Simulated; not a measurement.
# Pd2Co3, r2SCAN: a self-consistent calculation at fixed positions

Program: an electronic-structure code (development build), plane waves with its own PAW datasets. The cell is a known structure type with other elements put in, then strained and with its atoms displaced. It was generated, and needn't be a real material.

## Input

Lengths are in Å, energies in eV and positions fractional. Keys for the starting density, mixing and convergence are left out.

```yaml
crystal:
  lattice:
    - [1.883938, 3.238741, -0.033109]
    - [-1.877917, 3.235264, -0.064023]
    - [0.036617, -0.066426, 4.467172]
  atoms:
    - { symbol: Pd, position: [0.339458, 0.283905, 0.142052] }
    - { symbol: Pd, position: [0.66544, 0.663813, 0.871589] }
    - { symbol: Co, position: [0.284491, 0.354702, 0.653192] }
    - { symbol: Co, position: [0.639585, 0.66213, 0.393379] }
    - { symbol: Co, position: [0.983672, 0.038048, 0.030798] }
kpoints:
  mp_grid: { grid: [6, 6, 4], shift: [0.5, 0.0, 0.5] }
magnetization:
  spin_polarized: false
scf:
  occupations: { method: fermi_dirac }
  lower_state_search: "off"
hamiltonian:
  pseudopotentials: { kind: paw }
  xc: r2scan
basis:
  ecutwfc: 500
```

## Result

- Free energy: -29356.7563 eV per cell, -5871.3513 eV per atom (its zero depends on the PAW datasets)
- Energy extrapolated to zero smearing: -29356.5988 eV per cell
- Valence electrons: 87
- k-points at the start of the run: 72
- Spin: not polarised

Electrons near each atom are the smooth valence density's integral over a sphere (radii in Å: Pd 1.40, Co 1.39). The spheres may overlap, only waves up to 11 Å⁻¹ are summed, and the values aren't ionic charges.

| Atom | Electrons |
|---|---|
| Pd 1 | 18.80 |
| Pd 2 | 18.65 |
| Co 3 | 17.59 |
| Co 4 | 17.55 |
| Co 5 | 18.38 |

Long-wave Fourier components of the smooth valence density, as its integral over the cell times exp(-iG·r), in electrons:

| h k l | d, Å | Re | Im |
|---|---|---|---|
| 0 0 1 | 4.465 | 13.7 | -0.71 |
| 1 0 0 | 3.255 | -10.9 | -1.17 |
| 0 1 0 | 3.249 | -11.1 | -3.82 |
| 1 1 0 | 3.236 | -14.2 | -6.35 |
| 0 1 -1 | 2.664 | 16.2 | 0.95 |
| 1 1 -1 | 2.658 | 13.0 | 4.15 |
| 1 0 -1 | 2.631 | 9.70 | 0.48 |
| 1 0 1 | 2.629 | 13.7 | 2.19 |
| 0 1 1 | 2.591 | 14.0 | -11.8 |
| 1 1 1 | 2.584 | 8.05 | -3.62 |
| 0 0 2 | 2.233 | 6.31 | -3.39 |
| 1 -1 0 | 1.881 | 38.7 | 5.86 |
| 2 1 0 | 1.873 | 38.6 | 8.89 |
| 1 2 0 | 1.870 | 38.3 | 2.99 |

This state isn't known to be the ground state.
